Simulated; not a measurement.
# Ta4Te4Se4Ga, a composed functional: a self-consistent calculation at fixed positions

Program: an electronic-structure code (development build), plane waves with its own PAW datasets. The cell is a slab in vacuum. It was generated, and needn't be a real material.

## Input

Lengths are in Å, energies in eV and positions fractional. Keys for the starting density, mixing and convergence are left out.

```yaml
crystal:
  lattice:
    - [7.840797, 0.0, 0.0]
    - [3.858632, -6.828205, 0.0]
    - [0.0, 0.0, 21.77917882]
  atoms:
    - { symbol: Ta, position: [0.912924, 0.904126, 0.60971899] }
    - { symbol: Ta, position: [0.874377, 0.528581, 0.608966] }
    - { symbol: Ta, position: [0.778251, 0.761695, 0.48724342] }
    - { symbol: Ta, position: [0.495045, 0.887069, 0.6002936] }
    - { symbol: Te, position: [0.892803, 0.914695, 0.39107744] }
    - { symbol: Te, position: [0.912708, 0.438726, 0.39703028] }
    - { symbol: Te, position: [0.122513, 0.088165, 0.56021105] }
    - { symbol: Te, position: [0.42469, 0.941676, 0.39028101] }
    - { symbol: Se, position: [0.57224, 0.582074, 0.54592989] }
    - { symbol: Se, position: [0.578202, 0.094413, 0.55178619] }
    - { symbol: Se, position: [0.44657, 0.420776, 0.40817401] }
    - { symbol: Se, position: [0.16356, 0.566786, 0.54475077] }
    - { symbol: Ga, position: [0.105756, 0.097281, 0.4414211] }
kpoints:
  mp_grid: { grid: [3, 3, 1], shift: [0.0, 0.0, 0.0] }
magnetization:
  spin_polarized: false
scf:
  occupations: { method: fermi_dirac }
  lower_state_search: "off"
hamiltonian:
  pseudopotentials: { kind: paw }
  xc: { exchange: { rpbe: 0.56, b88: 0.44 }, correlation: pbe }
efield:
  axis: 3
  dipole_correction: true
basis:
  ecutwfc: 420
```

## Result

- Free energy: -93491.7472 eV per cell, -7191.6729 eV per atom (its zero depends on the PAW datasets)
- Energy extrapolated to zero smearing: -93491.4864 eV per cell
- Valence electrons: 193
- k-points at the start of the run: 5
- Spin: not polarised

Electrons near each atom are the smooth valence density's integral over a sphere (radii in Å: Ta 1.40, Te 1.40, Se 1.40, Ga 1.40). The spheres may overlap, only waves up to 11 Å⁻¹ are summed, and the values aren't ionic charges.

| Atom | Electrons |
|---|---|
| Ta 1 | 10.88 |
| Ta 2 | 10.94 |
| Ta 3 | 10.88 |
| Ta 4 | 11.33 |
| Te 5 | 13.99 |
| Te 6 | 14.04 |
| Te 7 | 14.27 |
| Te 8 | 14.04 |
| Se 9 | 15.07 |
| Se 10 | 15.29 |
| Se 11 | 14.54 |
| Se 12 | 14.85 |
| Ga 13 | 12.13 |

Long-wave Fourier components of the smooth valence density, as its integral over the cell times exp(-iG·r), in electrons:

| h k l | d, Å | Re | Im |
|---|---|---|---|
| 0 0 1 | 21.779 | -165 | -0.41 |
| 0 0 2 | 10.890 | 95.7 | -2.90 |
| 0 0 3 | 7.260 | -15.2 | 11.7 |
| 0 1 0 | 6.828 | 14.4 | 17.6 |
| 1 0 0 | 6.826 | 5.65 | 12.9 |
| 1 1 0 | 6.773 | -20.0 | -8.22 |
| 0 1 1 | 6.516 | -19.7 | -14.1 |
| 0 1 -1 | 6.516 | -2.10 | -14.4 |
| 1 0 1 | 6.514 | -7.51 | -9.21 |
| 1 0 -1 | 6.514 | 0.39 | -9.65 |
| 1 1 1 | 6.468 | 15.5 | 1.94 |
| 1 1 -1 | 6.468 | 17.2 | 11.4 |
| 0 1 2 | 5.785 | 16.5 | 5.87 |
| 0 1 -2 | 5.785 | -11.6 | 7.08 |

This state isn't known to be the ground state.
